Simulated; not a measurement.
# Ce2Hg4, r2SCAN: a self-consistent calculation at fixed positions

Program: an electronic-structure code (development build), plane waves with its own PAW datasets. The cell is a known structure type with other elements put in, at an estimated volume. It was generated, and needn't be a real material.

## Input

Lengths are in Å, energies in eV and positions fractional. Keys for the starting density, mixing and convergence are left out.

```yaml
crystal:
  lattice:
    - [-5.02591388, 2.91266218, 0.0]
    - [0.0, 2.91266218, 5.20105259]
    - [5.02591388, 2.91266218, 0.0]
  atoms:
    - { symbol: Ce, position: [0.0, 0.0, 0.0] }
    - { symbol: Ce, position: [0.75, 0.5, 0.25] }
    - { symbol: Hg, position: [0.667, 0.0, 0.333] }
    - { symbol: Hg, position: [0.333, 0.0, 0.667] }
    - { symbol: Hg, position: [0.083, 0.5, 0.917] }
    - { symbol: Hg, position: [0.417, 0.5, 0.583] }
kpoints:
  mp_grid: { grid: [4, 4, 4], shift: [0.5, 0.5, 0.5] }
magnetization:
  spin_polarized: false
scf:
  occupations: { method: fermi_dirac, width: 0.0198 }
  lower_state_search: standard
hamiltonian:
  pseudopotentials: { kind: paw }
  xc: r2scan
basis:
  ecutwfc: 500
```

## Result

- Free energy: -68491.5349 eV per cell, -11415.2558 eV per atom (its zero depends on the PAW datasets)
- Energy extrapolated to zero smearing: -68491.5252 eV per cell
- Valence electrons: 104
- k-points at the start of the run: 15
- Spin: not polarised

Electrons near each atom are the smooth valence density's integral over a sphere (radii in Å: Ce 1.40, Hg 1.40). The spheres may overlap, only waves up to 11 Å⁻¹ are summed, and the values aren't ionic charges.

| Atom | Electrons |
|---|---|
| Ce 1 | 9.32 |
| Ce 2 | 9.32 |
| Hg 3 | 18.69 |
| Hg 4 | 18.69 |
| Hg 5 | 18.69 |
| Hg 6 | 18.69 |

Long-wave Fourier components of the smooth valence density, as the integral over the cell of the density times exp(-iG·r), in electrons:

| h k l | d, Å | Re | Im |
|---|---|---|---|
| 0 0 1 | 4.536 | -8.47 | 8.47 |
| 0 1 1 | 4.536 | -8.47 | -8.47 |
| 1 0 0 | 4.536 | -8.47 | -8.47 |
| 1 1 0 | 4.536 | -8.47 | 8.47 |
| 1 1 -1 | 3.614 | -17.1 | 0.00 |
| 1 -1 -1 | 3.614 | -17.1 | 0.00 |
| 0 1 -1 | 2.857 | -7.88 | 7.88 |
| 0 2 1 | 2.857 | -7.88 | 7.88 |
| 1 2 0 | 2.857 | -7.88 | -7.88 |
| 1 -1 0 | 2.857 | -7.88 | 7.88 |
| 1 0 -2 | 2.797 | 27.5 | -27.5 |
| 1 -1 -2 | 2.797 | 27.5 | 27.5 |
| 2 0 -1 | 2.797 | 27.5 | -27.5 |
| 2 1 -1 | 2.797 | 27.5 | 27.5 |

This state isn't known to be the ground state. Spin polarisation was switched off, and a magnetic state may lie much lower.
